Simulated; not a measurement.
# Zr2H4KO3Ta, r2SCAN: a self-consistent calculation at fixed positions

Program: an electronic-structure code (development build), plane waves with its own PAW datasets. The cell is a stack of two films. It was generated, and needn't be a real material.

## Input

Lengths are in Å, energies in eV and positions fractional. Keys for the starting density, mixing and convergence are left out.

```yaml
crystal:
  lattice:
    - [3.563076, -0.041218, -0.031758]
    - [-0.6829, -3.38989, 0.002968]
    - [-0.084192, 0.009654, 9.480326]
  atoms:
    - { symbol: Zr, position: [0.634074, 0.53644, 0.109637] }
    - { symbol: Zr, position: [0.257846, 0.923855, 0.333416] }
    - { symbol: H, position: [0.295271, 0.889427, 0.165989] }
    - { symbol: H, position: [0.89518, 0.263771, 0.39173] }
    - { symbol: H, position: [0.978128, 0.200023, 0.053187] }
    - { symbol: H, position: [0.602338, 0.579685, 0.28007] }
    - { symbol: K, position: [0.690196, 0.970331, 0.859331] }
    - { symbol: O, position: [0.696677, 0.470901, 0.605116] }
    - { symbol: O, position: [0.185739, 0.476373, 0.856444] }
    - { symbol: O, position: [0.193724, 0.982987, 0.604138] }
    - { symbol: Ta, position: [0.192374, 0.482896, 0.608342] }
kpoints:
  mp_grid: { grid: [5, 5, 2], shift: [0.5, 0.5, 0.5] }
magnetization:
  spin_polarized: false
scf:
  occupations: { method: gaussian, width: 0.0218 }
  lower_state_search: "off"
hamiltonian:
  pseudopotentials: { kind: paw }
  xc: r2scan
basis:
  ecutwfc: 500
```

## Result

- Free energy: -21643.6953 eV per cell, -1967.6087 eV per atom (its zero depends on the PAW datasets)
- Energy extrapolated to zero smearing: -21643.6953 eV per cell
- Valence electrons: 68
- k-points at the start of the run: 25
- Spin: not polarised

Electrons near each atom are the smooth valence density's integral over a sphere (radii in Å: Zr 1.40, H 0.66, K 1.40, O 0.95, Ta 1.40). The spheres may overlap, only waves up to 11 Å⁻¹ are summed, and the values aren't ionic charges.

| Atom | Electrons |
|---|---|
| Zr 1 | 10.22 |
| Zr 2 | 10.33 |
| H 3 | 0.84 |
| H 4 | 0.66 |
| H 5 | 0.70 |
| H 6 | 0.83 |
| K 7 | 8.23 |
| O 8 | 6.11 |
| O 9 | 5.64 |
| O 10 | 6.23 |
| Ta 11 | 13.54 |

Long-wave Fourier components of the smooth valence density, as its integral over the cell times exp(-iG·r), in electrons:

| h k l | d, Å | Re | Im |
|---|---|---|---|
| 0 0 1 | 9.479 | -6.11 | 6.49 |
| 0 0 2 | 4.740 | -1.20 | -8.67 |
| 1 0 0 | 3.501 | -1.73 | -7.80 |
| 0 1 0 | 3.398 | -7.10 | 3.13 |
| 1 0 -1 | 3.303 | -6.28 | 7.25 |
| 1 0 1 | 3.265 | -3.74 | 16.7 |
| 0 1 -1 | 3.200 | -5.06 | 5.56 |
| 0 1 1 | 3.197 | 2.99 | -4.06 |
| 0 0 3 | 3.160 | 1.15 | 13.3 |
| 1 0 -2 | 2.840 | -0.60 | 1.27 |
| 1 0 2 | 2.792 | 3.13 | 3.65 |
| 0 1 -2 | 2.764 | -2.47 | -17.0 |
| 0 1 2 | 2.759 | -5.59 | 11.8 |
| 1 -1 0 | 2.702 | -0.34 | -0.80 |

This state isn't known to be the ground state.
